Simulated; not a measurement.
# NaScTe2, revPBE: a self-consistent calculation at fixed positions

Program: an electronic-structure code (development build), plane waves with its own PAW datasets. The cell is disordered. It was generated, and needn't be a real material.

## Input

Lengths are in Å, energies in eV and positions fractional. Keys for the starting density, mixing and convergence are left out.

```yaml
crystal:
  lattice:
    - [5.00633, 0.840149, 0.996699]
    - [-1.438229, 3.929106, 1.194492]
    - [0.082607, -0.291526, 5.998059]
  atoms:
    - { symbol: Na, position: [0.568073, 0.992062, 0.096429] }
    - { symbol: Sc, position: [0.082926, 0.60955, 0.913502] }
    - { symbol: Te, position: [0.745156, 0.954453, 0.570872] }
    - { symbol: Te, position: [0.29776, 0.333695, 0.473788] }
kpoints:
  mp_grid: { grid: [4, 4, 3], shift: [0.0, 0.0, 0.5] }
magnetization:
  spin_polarized: false
scf:
  occupations: { method: fermi_dirac }
  lower_state_search: "off"
hamiltonian:
  pseudopotentials: { kind: paw }
  xc: revpbe
basis:
  ecutwfc: 420
```

## Result

- Free energy: -17599.9519 eV per cell, -4399.9880 eV per atom (its zero depends on the PAW datasets)
- Energy extrapolated to zero smearing: -17599.8794 eV per cell
- Valence electrons: 52
- k-points at the start of the run: 26
- Spin: not polarised

Electrons near each atom are the smooth valence density's integral over a sphere (radii in Å: Na 1.40, Sc 1.40, Te 1.40). The spheres may overlap, only waves up to 11 Å⁻¹ are summed, and the values aren't ionic charges.

| Atom | Electrons |
|---|---|
| Na 1 | 8.30 |
| Sc 2 | 9.23 |
| Te 3 | 14.03 |
| Te 4 | 14.04 |

Long-wave Fourier components of the smooth valence density, as its integral over the cell times exp(-iG·r), in electrons:

| h k l | d, Å | Re | Im |
|---|---|---|---|
| 0 0 1 | 5.690 | -11.3 | 3.76 |
| 1 0 0 | 4.995 | -3.86 | -0.45 |
| 1 0 1 | 4.280 | 0.80 | 7.53 |
| 0 1 0 | 4.175 | 6.85 | -1.53 |
| 0 1 1 | 3.873 | -8.33 | 9.55 |
| 1 -1 0 | 3.516 | -0.09 | 14.7 |
| 1 0 -1 | 3.384 | 5.85 | -7.23 |
| 1 -1 -1 | 3.064 | -20.2 | -8.36 |
| 1 1 1 | 3.058 | -2.35 | -5.90 |
| 0 1 -1 | 3.017 | 2.30 | 11.0 |
| 1 1 0 | 2.961 | -17.5 | 23.9 |
| 1 -1 1 | 2.924 | -22.0 | -8.62 |
| 0 0 2 | 2.845 | 18.9 | -4.68 |
| 1 0 2 | 2.764 | 12.1 | 6.54 |

This state isn't known to be the ground state.
